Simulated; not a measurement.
# Sb, PBE: a self-consistent calculation at fixed positions

Program: an electronic-structure code (development build), plane waves with its own PAW datasets. The system is an isolated atom, molecule or cluster in a periodic box.

## Input

Lengths are in Å, energies in eV and positions fractional. Keys for the starting density, mixing and convergence are left out.

```yaml
crystal:
  lattice:
    - [10.380471, 0.0, 0.0]
    - [0.0, 10.899739, 0.0]
    - [0.0, 0.0, 8.64271]
  atoms:
    - { symbol: Sb, position: [0.98163, 0.775109, 0.63265] }
kpoints:
  mp_grid: { grid: [1, 1, 1], shift: [0.0, 0.0, 0.0] }
magnetization:
  spin_polarized: false
scf:
  occupations: { method: fermi_dirac, width: 0.0208 }
  lower_state_search: "off"
hamiltonian:
  pseudopotentials: { kind: paw }
  xc: pbe
basis:
  ecutwfc: 420
```

## Result

- Free energy: -6480.4402 eV per cell, -6480.4402 eV per atom (its zero depends on the PAW datasets)
- Energy extrapolated to zero smearing: -6480.3970 eV per cell
- Valence electrons: 15
- k-points at the start of the run: 1
- Spin: not polarised

Electrons near each atom are the smooth valence density's integral over a sphere (radii in Å: Sb 1.40). The spheres may overlap, only waves up to 11 Å⁻¹ are summed, and the values aren't ionic charges.

| Atom | Electrons |
|---|---|
| Sb 1 | 12.79 |

Long-wave Fourier components of the smooth valence density, as its integral over the cell times exp(-iG·r), in electrons:

| h k l | d, Å | Re | Im |
|---|---|---|---|
| 0 1 0 | 10.900 | 2.23 | 14.0 |
| 1 0 0 | 10.380 | 14.1 | 1.63 |
| 0 0 1 | 8.643 | -9.29 | 10.2 |
| 1 1 0 | 7.517 | 0.57 | 13.4 |
| 1 -1 0 | 7.517 | 3.63 | -13.0 |
| 0 1 1 | 6.772 | -11.0 | -7.21 |
| 0 1 -1 | 6.772 | 8.23 | -10.3 |
| 1 0 1 | 6.642 | -9.86 | 8.61 |
| 1 0 -1 | 6.642 | -7.63 | -10.6 |
| 1 1 1 | 5.672 | -9.60 | -8.01 |
| 1 1 -1 | 5.672 | 8.89 | -8.79 |
| 1 -1 1 | 5.672 | 6.65 | 10.6 |
| 1 -1 -1 | 5.672 | -11.2 | 5.60 |
| 0 2 0 | 5.450 | -11.7 | 3.83 |

This state isn't known to be the ground state.
